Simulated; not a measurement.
# O8In4Ni4Bi4, PBE +U: a self-consistent calculation at fixed positions

Program: an electronic-structure code (development build), plane waves with its own PAW datasets. The cell is a known structure type with other elements put in, at an estimated volume. It was generated, and needn't be a real material.

## Input

Lengths are in Å, energies in eV and positions fractional. Keys for the starting density, mixing and convergence are left out.

```yaml
crystal:
  lattice:
    - [7.13759985, 0.0, 0.0]
    - [0.0, 3.89408217, 0.0]
    - [-2.27841074, 0.0, 11.16975242]
  atoms:
    - { symbol: O, position: [0.864, 0.25, 0.2565] }
    - { symbol: O, position: [0.864, 0.25, 0.7565] }
    - { symbol: O, position: [0.136, 0.75, 0.2435] }
    - { symbol: O, position: [0.136, 0.75, 0.7435] }
    - { symbol: O, position: [0.4, 0.25, 0.2775] }
    - { symbol: O, position: [0.4, 0.25, 0.7775] }
    - { symbol: O, position: [0.6, 0.75, 0.2225] }
    - { symbol: O, position: [0.6, 0.75, 0.7225] }
    - { symbol: In, position: [0.8182, 0.75, 0.018] }
    - { symbol: In, position: [0.8182, 0.75, 0.518] }
    - { symbol: In, position: [0.1818, 0.25, 0.482] }
    - { symbol: In, position: [0.1818, 0.25, 0.982] }
    - { symbol: Ni, position: [0.9092, 0.75, 0.33185] }
    - { symbol: Ni, position: [0.9092, 0.75, 0.83185] }
    - { symbol: Ni, position: [0.0908, 0.25, 0.16815] }
    - { symbol: Ni, position: [0.0908, 0.25, 0.66815] }
    - { symbol: Bi, position: [0.5954, 0.25, 0.15505] }
    - { symbol: Bi, position: [0.5954, 0.25, 0.65505] }
    - { symbol: Bi, position: [0.4046, 0.75, 0.34495] }
    - { symbol: Bi, position: [0.4046, 0.75, 0.84495] }
kpoints:
  mp_grid: { grid: [3, 5, 2], shift: [0.0, 0.5, 0.0] }
magnetization:
  spin_polarized: true
scf:
  occupations: { method: fermi_dirac }
hamiltonian:
  pseudopotentials: { kind: paw }
  xc: pbe
  hubbard:
    projectors: all-electron-ortho-atomic
    sites:
      - { species: Ni, l: d, u_eff: 4.38 }
      - { species: O, l: p, u_eff: 5.17 }
basis:
  ecutwfc: 420
```

## Result

- Free energy: -99838.7245 eV per cell, -4991.9362 eV per atom (its zero depends on the PAW datasets)
- Energy extrapolated to zero smearing: -99838.6086 eV per cell
- Valence electrons: 232
- k-points at the start of the run: 12
- Spin: collinear

Electrons near each atom are the smooth valence density's integral over a sphere (radii in Å: O 0.95, In 1.40, Ni 1.38, Bi 1.40). The spheres may overlap, only waves up to 11 Å⁻¹ are summed, and the values aren't ionic charges. The spin moments are the program's own, from other spheres that don't overlap.

| Atom | Electrons | Spin moment, μB |
|---|---|---|
| O 1 | 5.78 | 0.03 |
| O 2 | 5.78 | 0.03 |
| O 3 | 5.78 | 0.03 |
| O 4 | 5.78 | 0.03 |
| O 5 | 5.88 | 0.01 |
| O 6 | 5.88 | 0.01 |
| O 7 | 5.88 | 0.01 |
| O 8 | 5.88 | 0.01 |
| In 9 | 11.51 | 0.00 |
| In 10 | 11.51 | 0.00 |
| In 11 | 11.51 | 0.00 |
| In 12 | 11.51 | 0.00 |
| Ni 13 | 17.60 | 0.96 |
| Ni 14 | 17.60 | 0.96 |
| Ni 15 | 17.60 | 0.96 |
| Ni 16 | 17.60 | 0.96 |
| Bi 17 | 13.12 | 0.00 |
| Bi 18 | 13.12 | 0.00 |
| Bi 19 | 13.12 | 0.00 |
| Bi 20 | 13.12 | 0.00 |

Long-wave Fourier components of the smooth valence density, as its integral over the cell times exp(-iG·r), in electrons:

| h k l | d, Å | Re | Im |
|---|---|---|---|
| 1 0 0 | 6.994 | 30.1 | 0.00 |
| 0 0 2 | 5.585 | -52.5 | 0.00 |
| 1 0 -2 | 4.864 | -0.55 | 0.00 |
| 1 0 2 | 3.992 | 6.23 | 0.00 |
| 2 0 0 | 3.497 | 18.5 | 0.00 |
| 1 1 0 | 3.402 | -38.2 | 0.00 |
| 1 -1 0 | 3.402 | 38.2 | 0.00 |
| 2 0 -2 | 3.272 | 35.9 | 0.00 |
| 0 1 2 | 3.194 | -64.3 | 0.00 |
| 0 1 -2 | 3.194 | 64.3 | 0.00 |
| 1 1 -2 | 3.040 | -5.66 | 0.00 |
| 1 -1 -2 | 3.040 | 5.66 | 0.00 |
| 1 0 -4 | 2.793 | -12.8 | 0.00 |
| 0 0 4 | 2.792 | 9.82 | 0.00 |

This state isn't known to be the ground state.
